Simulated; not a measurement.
# Cs4Si2As3, revPBE: a self-consistent calculation at fixed positions

Program: an electronic-structure code (development build), plane waves with its own PAW datasets. The cell is a crystal's, with a point defect. It was generated, and needn't be a real material.

## Input

Lengths are in Å, energies in eV and positions fractional. Keys for the starting density, mixing and convergence are left out.

```yaml
crystal:
  lattice:
    - [0.127782, 0.116667, 6.386224]
    - [7.29676, -3.603764, 3.267876]
    - [7.290483, 3.835269, -2.980764]
  atoms:
    - { symbol: Cs, position: [0.314129, 0.017027, 0.663027] }
    - { symbol: Cs, position: [0.637037, 0.975574, 0.281286] }
    - { symbol: Cs, position: [0.131535, 0.718212, 0.982019] }
    - { symbol: Cs, position: [0.823345, 0.331816, 0.975273] }
    - { symbol: Si, position: [0.254069, 0.486115, 0.541843] }
    - { symbol: Si, position: [0.730667, 0.52758, 0.503704] }
    - { symbol: As, position: [0.604011, 0.243524, 0.565086] }
    - { symbol: As, position: [0.106979, 0.488539, 0.730092] }
    - { symbol: As, position: [0.86776, 0.574787, 0.255147] }
kpoints:
  mp_grid: { grid: [4, 3, 3], shift: [0.5, 0.0, 0.5] }
magnetization:
  spin_polarized: false
scf:
  occupations: { method: gaussian, width: 0.0459 }
  lower_state_search: "off"
hamiltonian:
  pseudopotentials: { kind: paw }
  xc: revpbe
basis:
  ecutwfc: 420
```

## Result

- Free energy: -38568.6159 eV per cell, -4285.4018 eV per atom (its zero depends on the PAW datasets)
- Energy extrapolated to zero smearing: -38568.6159 eV per cell
- Valence electrons: 89
- k-points at the start of the run: 18
- Spin: not polarised

Electrons near each atom are the smooth valence density's integral over a sphere (radii in Å: Cs 1.40, Si 1.40, As 1.40). The spheres may overlap, only waves up to 11 Å⁻¹ are summed, and the values aren't ionic charges.

| Atom | Electrons |
|---|---|
| Cs 1 | 6.71 |
| Cs 2 | 6.72 |
| Cs 3 | 6.71 |
| Cs 4 | 6.71 |
| Si 5 | 3.56 |
| Si 6 | 3.10 |
| As 7 | 14.08 |
| As 8 | 14.35 |
| As 9 | 14.05 |

Long-wave Fourier components of the smooth valence density, as its integral over the cell times exp(-iG·r), in electrons:

| h k l | d, Å | Re | Im |
|---|---|---|---|
| 0 1 1 | 7.287 | 12.9 | 9.94 |
| 0 0 1 | 6.789 | -12.4 | 7.28 |
| 0 1 0 | 6.620 | -22.8 | -7.15 |
| 1 1 0 | 5.929 | -17.0 | 12.4 |
| 1 0 -1 | 5.763 | -7.12 | -3.83 |
| 1 0 0 | 4.960 | 8.45 | 9.35 |
| 1 1 -1 | 4.790 | 12.1 | -15.6 |
| 1 1 1 | 4.200 | -5.73 | -1.46 |
| 0 1 2 | 4.144 | -0.77 | -12.7 |
| 0 2 1 | 4.029 | -13.3 | 3.19 |
| 1 2 0 | 4.020 | 17.2 | -13.4 |
| 1 -1 -1 | 4.007 | 8.22 | 14.9 |
| 1 0 -2 | 3.985 | -11.6 | -4.04 |
| 1 2 1 | 3.939 | -4.81 | 12.3 |

This state isn't known to be the ground state.
